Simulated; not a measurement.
# Se2LaCs, a composed functional: a self-consistent calculation at fixed positions

Program: an electronic-structure code (development build), plane waves with its own PAW datasets. The cell is a known structure type with other elements put in, then strained and with its atoms displaced. It was generated, and needn't be a real material.

## Input

Lengths are in Å, energies in eV and positions fractional. Keys for the starting density, mixing and convergence are left out.

```yaml
crystal:
  lattice:
    - [4.475419, -0.006921, -0.016836]
    - [-2.243703, 3.86782, 0.005718]
    - [-0.026032, -2.581797, 7.990947]
  atoms:
    - { symbol: Se, position: [0.219658, 0.453128, 0.701678] }
    - { symbol: Se, position: [0.771944, 0.52595, 0.287166] }
    - { symbol: La, position: [0.491353, 0.997177, 0.500429] }
    - { symbol: Cs, position: [0.003393, 0.993204, 0.006855] }
kpoints:
  mp_grid: { grid: [3, 3, 1], shift: [0, 0, 0] }
magnetization:
  spin_polarized: false
scf:
  occupations: { method: fermi_dirac }
hamiltonian:
  pseudopotentials: { kind: paw }
  xc:
    exchange: hjs_pbesol
    correlation: pbesol
    exx: { coeff: 0.26, omega: 0.23 }
basis:
  ecutwfc: 420
```

## Result

The hybrid ran on the mesh above. Its free energy and density were then corrected to a 5×5×3 mesh, by adding the change that a PBEsol run showed between the two meshes.

- Free energy: -22690.6726 eV per cell, -5672.6682 eV per atom (its zero depends on the PAW datasets)
- Valence electrons: 52
- k-points at the start of the run: 5
- Spin: not polarised

Electrons near each atom are the smooth valence density's integral over a sphere (radii in Å: Se 1.40, La 1.40, Cs 1.40). The spheres may overlap, only waves up to 11 Å⁻¹ are summed, and the values aren't ionic charges.

| Atom | Electrons |
|---|---|
| Se 1 | 15.11 |
| Se 2 | 15.11 |
| La 3 | 8.07 |
| Cs 4 | 6.70 |

Long-wave Fourier components of the smooth valence density, as its integral over the cell times exp(-iG·r), in electrons:

| h k l | d, Å | Re | Im |
|---|---|---|---|
| 0 0 1 | 7.989 | -9.75 | -0.59 |
| 0 0 2 | 3.994 | -11.5 | -1.97 |
| 1 -1 0 | 3.832 | 0.58 | -0.56 |
| 0 1 -1 | 3.816 | -0.05 | 0.30 |
| 1 0 0 | 3.814 | 3.10 | -0.28 |
| 1 0 -1 | 3.688 | -15.1 | 0.61 |
| 1 -1 1 | 3.683 | -14.7 | -0.16 |
| 0 1 0 | 3.676 | -14.5 | -1.30 |
| 1 -1 -1 | 3.264 | 29.8 | -1.54 |
| 0 1 -2 | 3.250 | 29.9 | 0.45 |
| 1 0 1 | 3.239 | 28.8 | 1.30 |
| 1 0 -2 | 3.021 | 7.04 | -0.41 |
| 1 -1 2 | 3.006 | 8.99 | -0.26 |
| 0 1 1 | 3.006 | 9.45 | 1.00 |

This state isn't known to be the ground state.
